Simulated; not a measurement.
# Tm4Te4, r2SCAN: a self-consistent calculation at fixed positions

Program: an electronic-structure code (development build), plane waves with its own PAW datasets. The cell is strained, with displaced atoms. It was generated, and needn't be a real material.

## Input

Lengths are in Å, energies in eV and positions fractional. Keys for the starting density, mixing and convergence are left out.

```yaml
crystal:
  lattice:
    - [-2.767604, 2.778065, 5.976818]
    - [3.101391, -2.838156, 6.173757]
    - [3.209461, 3.083074, 0.068424]
  atoms:
    - { symbol: Tm, position: [0.955249, 0.978673, 0.980755] }
    - { symbol: Tm, position: [0.01922, 0.472257, 0.47754] }
    - { symbol: Tm, position: [0.517227, 0.936312, 0.536594] }
    - { symbol: Tm, position: [0.523571, 0.503371, 0.003752] }
    - { symbol: Te, position: [0.297014, 0.268372, 0.000847] }
    - { symbol: Te, position: [0.244939, 0.741282, 0.500886] }
    - { symbol: Te, position: [0.763035, 0.216397, 0.537777] }
    - { symbol: Te, position: [0.770868, 0.758636, 0.017475] }
kpoints:
  mp_grid: { grid: [3, 3, 4], shift: [0.0, 0.5, 0.0] }
magnetization:
  spin_polarized: true
scf:
  occupations: { method: fermi_dirac }
hamiltonian:
  pseudopotentials: { kind: paw }
  xc: r2scan
basis:
  ecutwfc: 500
```

## Result

- Free energy: -79681.3399 eV per cell, -9960.1675 eV per atom (its zero depends on the PAW datasets)
- Energy extrapolated to zero smearing: -79681.1910 eV per cell
- Valence electrons: 156
- k-points at the start of the run: 19
- Spin: collinear
- Total spin moment of the cell: about 5.1 μB

Electrons near each atom are the smooth valence density's integral over a sphere (radii in Å: Tm 1.40, Te 1.40). The spheres may overlap, only waves up to 11 Å⁻¹ are summed, and the values aren't ionic charges. The spin moments are the program's own, from other spheres that don't overlap.

| Atom | Electrons | Spin moment, μB |
|---|---|---|
| Tm 1 | 21.18 | 1.30 |
| Tm 2 | 20.88 | 1.32 |
| Tm 3 | 20.95 | 1.31 |
| Tm 4 | 20.92 | 1.34 |
| Te 5 | 14.33 | 0.00 |
| Te 6 | 14.38 | 0.00 |
| Te 7 | 14.45 | 0.00 |
| Te 8 | 14.56 | -0.01 |

Long-wave Fourier components of the smooth valence density, as the integral over the cell of the density times exp(-iG·r), in electrons:

| h k l | d, Å | Re | Im |
|---|---|---|---|
| 0 1 0 | 6.891 | -0.17 | 8.12 |
| 1 0 0 | 6.603 | -1.29 | 9.02 |
| 1 1 0 | 6.068 | 0.10 | 8.92 |
| 0 0 1 | 4.445 | 0.84 | 5.05 |
| 1 -1 0 | 4.055 | 3.12 | 15.3 |
| 0 1 1 | 3.827 | 0.19 | 7.74 |
| 1 0 -1 | 3.717 | -1.19 | 12.3 |
| 1 2 0 | 3.689 | 6.42 | 4.59 |
| 1 0 1 | 3.658 | -6.52 | 4.38 |
| 0 1 -1 | 3.650 | -2.58 | -10.6 |
| 1 1 1 | 3.638 | 23.9 | 18.0 |
| 2 1 0 | 3.555 | 1.02 | 18.8 |
| 1 1 -1 | 3.536 | 23.9 | 9.78 |
| 0 2 0 | 3.446 | 20.0 | 19.9 |

This state isn't known to be the ground state. An open f shell has many self-consistent states, and a run often ends in a higher one.
